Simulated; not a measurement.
# Ag4Sb4Li8, PBE: a self-consistent calculation at fixed positions

Program: an electronic-structure code (development build), plane waves with its own PAW datasets. The cell is a slab in vacuum. It was generated, and needn't be a real material.

## Input

Lengths are in Å, energies in eV and positions fractional. Keys for the starting density, mixing and convergence are left out.

```yaml
crystal:
  lattice:
    - [4.465387, 0.0, 0.0]
    - [-1.96098, 4.14145, 0.0]
    - [0.0, 0.0, 25.183701]
  atoms:
    - { symbol: Ag, position: [0.227996, 0.814308, 0.018823] }
    - { symbol: Ag, position: [0.86122, 0.16877, 0.165823] }
    - { symbol: Ag, position: [0.538956, 0.545854, 0.310156] }
    - { symbol: Ag, position: [0.17079, 0.894168, 0.453513] }
    - { symbol: Sb, position: [0.889536, 0.137576, 0.058201] }
    - { symbol: Sb, position: [0.551458, 0.528696, 0.199908] }
    - { symbol: Sb, position: [0.200926, 0.896799, 0.349278] }
    - { symbol: Sb, position: [0.854301, 0.256727, 0.492944] }
    - { symbol: Li, position: [0.53657, 0.491317, 0.092682] }
    - { symbol: Li, position: [0.202589, 0.816266, 0.231987] }
    - { symbol: Li, position: [0.860842, 0.21593, 0.384121] }
    - { symbol: Li, position: [0.537239, 0.610339, 0.532423] }
    - { symbol: Li, position: [0.182352, 0.838233, 0.12821] }
    - { symbol: Li, position: [0.878159, 0.187016, 0.273862] }
    - { symbol: Li, position: [0.503359, 0.549008, 0.41867] }
    - { symbol: Li, position: [0.209647, 0.967937, 0.564926] }
kpoints:
  mp_grid: { grid: [5, 4, 1], shift: [0.0, 0.0, 0.0] }
magnetization:
  spin_polarized: false
scf:
  occupations: { method: fermi_dirac }
  lower_state_search: "off"
hamiltonian:
  pseudopotentials: { kind: paw }
  xc: pbe
basis:
  ecutwfc: 420
```

## Result

- Free energy: -57942.3049 eV per cell, -3621.3941 eV per atom (its zero depends on the PAW datasets)
- Energy extrapolated to zero smearing: -57942.2454 eV per cell
- Valence electrons: 160
- k-points at the start of the run: 11
- Spin: not polarised

Electrons near each atom are the smooth valence density's integral over a sphere (radii in Å: Ag 1.40, Sb 1.40, Li 1.40). The spheres may overlap, only waves up to 11 Å⁻¹ are summed, and the values aren't ionic charges.

| Atom | Electrons |
|---|---|
| Ag 1 | 17.98 |
| Ag 2 | 18.21 |
| Ag 3 | 18.14 |
| Ag 4 | 18.19 |
| Sb 5 | 13.20 |
| Sb 6 | 13.28 |
| Sb 7 | 13.27 |
| Sb 8 | 13.20 |
| Li 9 | 2.77 |
| Li 10 | 2.81 |
| Li 11 | 2.82 |
| Li 12 | 2.63 |
| Li 13 | 2.72 |
| Li 14 | 2.67 |
| Li 15 | 2.70 |
| Li 16 | 2.42 |

Long-wave Fourier components of the smooth valence density, as its integral over the cell times exp(-iG·r), in electrons:

| h k l | d, Å | Re | Im |
|---|---|---|---|
| 0 0 1 | 25.184 | -7.79 | -85.0 |
| 0 0 2 | 12.592 | 21.7 | -3.92 |
| 0 0 3 | 8.395 | -5.69 | -23.2 |
| 0 0 4 | 6.296 | 20.1 | -4.15 |
| 0 0 5 | 5.037 | 0.52 | -6.60 |
| 0 0 6 | 4.197 | 42.2 | -8.16 |
| 0 1 0 | 4.141 | 14.9 | 5.42 |
| 0 1 1 | 4.087 | 2.88 | 0.97 |
| 0 1 -1 | 4.087 | 1.81 | -5.90 |
| 1 0 0 | 4.036 | 11.0 | -5.88 |
| 1 0 1 | 3.985 | 7.98 | 11.0 |
| 1 0 -1 | 3.985 | -2.97 | 0.99 |
| 0 1 2 | 3.934 | 8.66 | 2.52 |
| 0 1 -2 | 3.934 | 49.7 | 7.45 |

This state isn't known to be the ground state.
